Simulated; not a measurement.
# Sr2F2Zn2P2, r2SCAN: a self-consistent calculation at fixed positions

Program: an electronic-structure code (development build), plane waves with its own PAW datasets. The cell is strained, with displaced atoms. It was generated, and needn't be a real material.

## Input

Lengths are in Å, energies in eV and positions fractional. Keys for the starting density, mixing and convergence are left out.

```yaml
crystal:
  lattice:
    - [4.129319, 0.058105, -0.032566]
    - [0.058105, 4.041481, 0.024245]
    - [-0.072792, 0.054193, 8.835609]
  atoms:
    - { symbol: Sr, position: [0.242471, 0.242661, 0.351989] }
    - { symbol: Sr, position: [0.75128, 0.748559, 0.658711] }
    - { symbol: F, position: [0.250197, 0.758844, 0.500735] }
    - { symbol: F, position: [0.749198, 0.243075, 0.498031] }
    - { symbol: Zn, position: [0.250784, 0.754247, 0.997519] }
    - { symbol: Zn, position: [0.741517, 0.257818, 0.999252] }
    - { symbol: P, position: [0.748572, 0.744913, 0.162565] }
    - { symbol: P, position: [0.24222, 0.264618, 0.834355] }
kpoints:
  mp_grid: { grid: [4, 5, 2], shift: [0.0, 0.5, 0.5] }
magnetization:
  spin_polarized: false
scf:
  occupations: { method: fermi_dirac }
  lower_state_search: "off"
hamiltonian:
  pseudopotentials: { kind: paw }
  xc: r2scan
basis:
  ecutwfc: 500
```

## Result

- Free energy: -16910.4435 eV per cell, -2113.8054 eV per atom (its zero depends on the PAW datasets)
- Energy extrapolated to zero smearing: -16910.4434 eV per cell
- Valence electrons: 68
- k-points at the start of the run: 20
- Spin: not polarised

Electrons near each atom are the smooth valence density's integral over a sphere (radii in Å: Sr 1.40, F 0.96, Zn 1.40, P 1.39). The spheres may overlap, only waves up to 11 Å⁻¹ are summed, and the values aren't ionic charges.

| Atom | Electrons |
|---|---|
| Sr 1 | 8.07 |
| Sr 2 | 8.03 |
| F 3 | 6.77 |
| F 4 | 6.77 |
| Zn 5 | 11.32 |
| Zn 6 | 11.32 |
| P 7 | 4.60 |
| P 8 | 4.62 |

Long-wave Fourier components of the smooth valence density, as its integral over the cell times exp(-iG·r), in electrons:

| h k l | d, Å | Re | Im |
|---|---|---|---|
| 0 0 1 | 8.834 | 3.62 | 0.56 |
| 0 0 2 | 4.417 | 24.9 | 0.76 |
| 1 0 0 | 4.128 | -0.13 | -0.01 |
| 0 1 0 | 4.040 | 0.25 | 0.01 |
| 1 0 -1 | 3.763 | 3.94 | 0.41 |
| 1 0 1 | 3.716 | -5.20 | 0.31 |
| 0 1 1 | 3.692 | -6.10 | -0.02 |
| 0 1 -1 | 3.657 | 3.86 | 0.77 |
| 1 0 -2 | 3.041 | -12.8 | -0.80 |
| 0 1 2 | 3.000 | 12.3 | -0.36 |
| 1 0 2 | 2.991 | 11.2 | -0.26 |
| 0 1 -2 | 2.963 | -11.2 | -0.66 |
| 0 0 3 | 2.945 | 11.0 | -0.62 |
| 1 1 0 | 2.929 | 15.1 | -0.70 |

This state isn't known to be the ground state.
